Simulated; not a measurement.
# Ga2CdS4Mn4Y2, PBE: a self-consistent calculation at fixed positions

Program: an electronic-structure code (development build), plane waves with its own PAW datasets. The cell is a stack of two films. It was generated, and needn't be a real material.

## Input

Lengths are in Å, energies in eV and positions fractional. Keys for the starting density, mixing and convergence are left out.

```yaml
crystal:
  lattice:
    - [5.643319, 0.039276, -0.043353]
    - [2.487487, 4.906567, -0.085936]
    - [-0.076998, -0.144934, 10.469296]
  atoms:
    - { symbol: Ga, position: [0.596255, 0.731109, 0.089185] }
    - { symbol: Ga, position: [0.451244, 0.80019, 0.479082] }
    - { symbol: Cd, position: [0.822398, 0.113183, 0.349407] }
    - { symbol: S, position: [0.269381, 0.65332, 0.03571] }
    - { symbol: S, position: [0.168603, 0.672316, 0.408552] }
    - { symbol: S, position: [0.498331, 0.007, 0.275511] }
    - { symbol: S, position: [0.935332, 0.330291, 0.141972] }
    - { symbol: Mn, position: [0.967784, 0.189872, 0.876576] }
    - { symbol: Mn, position: [0.456798, 0.185533, 0.874024] }
    - { symbol: Mn, position: [0.78848, 0.033822, 0.689069] }
    - { symbol: Mn, position: [0.962536, 0.703763, 0.87653] }
    - { symbol: "Y", position: [0.126451, 0.3613, 0.63967] }
    - { symbol: "Y", position: [0.461818, 0.684444, 0.7364] }
kpoints:
  mp_grid: { grid: [4, 4, 2], shift: [0.5, 0.0, 0.0] }
magnetization:
  spin_polarized: false
scf:
  occupations: { method: fermi_dirac }
  lower_state_search: "off"
hamiltonian:
  pseudopotentials: { kind: paw }
  xc: pbe
basis:
  ecutwfc: 420
```

## Result

- Free energy: -42717.8537 eV per cell, -3285.9887 eV per atom (its zero depends on the PAW datasets)
- Energy extrapolated to zero smearing: -42717.5544 eV per cell
- Valence electrons: 152
- k-points at the start of the run: 16
- Spin: not polarised

Electrons near each atom are the smooth valence density's integral over a sphere (radii in Å: Ga 1.40, Cd 1.40, S 1.32, Mn 1.40, Y 1.40). The spheres may overlap, only waves up to 11 Å⁻¹ are summed, and the values aren't ionic charges.

| Atom | Electrons |
|---|---|
| Ga 1 | 12.29 |
| Ga 2 | 12.16 |
| Cd 3 | 18.83 |
| S 4 | 5.34 |
| S 5 | 5.39 |
| S 6 | 5.41 |
| S 7 | 5.21 |
| Mn 8 | 14.18 |
| Mn 9 | 14.17 |
| Mn 10 | 14.24 |
| Mn 11 | 14.37 |
| Y 12 | 8.86 |
| Y 13 | 8.88 |

Long-wave Fourier components of the smooth valence density, as its integral over the cell times exp(-iG·r), in electrons:

| h k l | d, Å | Re | Im |
|---|---|---|---|
| 0 0 1 | 10.466 | 8.47 | 23.8 |
| 0 0 2 | 5.233 | -8.14 | 29.0 |
| 1 0 0 | 5.016 | 2.77 | 18.8 |
| 0 1 0 | 4.888 | 23.0 | 0.88 |
| 1 1 0 | 4.755 | 6.65 | 2.49 |
| 1 0 -1 | 4.525 | -1.74 | -7.99 |
| 1 0 1 | 4.521 | 10.9 | 8.84 |
| 0 1 -1 | 4.476 | -17.3 | 1.07 |
| 0 1 1 | 4.383 | -5.23 | -2.48 |
| 1 1 -1 | 4.375 | -0.50 | 7.40 |
| 1 1 1 | 4.285 | -26.6 | -9.28 |
| 1 0 -2 | 3.623 | -5.00 | -29.6 |
| 0 1 -2 | 3.622 | -27.2 | 1.41 |
| 1 0 2 | 3.619 | -11.3 | 0.11 |

This state isn't known to be the ground state.
